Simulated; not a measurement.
# TiO3La, r2SCAN: a self-consistent calculation at fixed positions

Program: an electronic-structure code (development build), plane waves with its own PAW datasets. The cell is a known structure type with other elements put in, at an estimated volume. It was generated, and needn't be a real material.

## Input

Lengths are in Å, energies in eV and positions fractional. Keys for the starting density, mixing and convergence are left out.

```yaml
crystal:
  lattice:
    - [4.03051549, 0.0, 0.0]
    - [0.0, 4.03051549, 0.0]
    - [0.0, 0.0, 4.03051549]
  atoms:
    - { symbol: Ti, position: [0.0, 0.0, 0.0], spin: 1.0 }
    - { symbol: O, position: [0.5, 0.0, 0.0] }
    - { symbol: O, position: [0.0, 0.5, 0.0] }
    - { symbol: O, position: [0.0, 0.0, 0.5] }
    - { symbol: La, position: [0.5, 0.5, 0.5] }
kpoints:
  mp_grid: { grid: [5, 5, 5], shift: [0.0, 0.0, 0.0] }
magnetization:
  spin_polarized: true
scf:
  occupations: { method: fermi_dirac, width: 0.0297 }
hamiltonian:
  pseudopotentials: { kind: paw }
  xc: r2scan
basis:
  ecutwfc: 500
```

## Result

- Free energy: -10484.2217 eV per cell, -2096.8443 eV per atom (its zero depends on the PAW datasets)
- Energy extrapolated to zero smearing: -10484.2197 eV per cell
- Valence electrons: 41
- k-points at the start of the run: 10
- Spin: collinear
- Total spin moment of the cell: about 0.8 μB

Electrons near each atom are the smooth valence density's integral over a sphere (radii in Å: Ti 1.40, O 0.95, La 1.40). The spheres may overlap, only waves up to 11 Å⁻¹ are summed, and the values aren't ionic charges. The spin moments are the program's own, from other spheres that don't overlap.

| Atom | Electrons | Spin moment, μB |
|---|---|---|
| Ti 1 | 11.70 | 0.42 |
| O 2 | 5.73 | -0.01 |
| O 3 | 5.73 | -0.01 |
| O 4 | 5.73 | -0.01 |
| La 5 | 8.04 | 0.09 |

Long-wave Fourier components of the smooth valence density, as its integral over the cell times exp(-iG·r), in electrons:

| h k l | d, Å | Re | Im |
|---|---|---|---|
| 0 0 1 | 4.030 | 8.07 | 0.00 |
| 0 1 0 | 4.030 | 8.07 | 0.00 |
| 1 0 0 | 4.030 | 8.07 | 0.00 |
| 0 1 1 | 2.850 | 6.18 | 0.00 |
| 0 1 -1 | 2.850 | 6.18 | 0.00 |
| 1 0 1 | 2.850 | 6.18 | 0.00 |
| 1 0 -1 | 2.850 | 6.18 | 0.00 |
| 1 1 0 | 2.850 | 6.18 | 0.00 |
| 1 -1 0 | 2.850 | 6.18 | 0.00 |
| 1 1 1 | 2.327 | -7.63 | 0.00 |
| 1 1 -1 | 2.327 | -7.63 | 0.00 |
| 1 -1 1 | 2.327 | -7.63 | 0.00 |
| 1 -1 -1 | 2.327 | -7.63 | 0.00 |
| 0 0 2 | 2.015 | 15.5 | 0.00 |

This state isn't known to be the ground state.
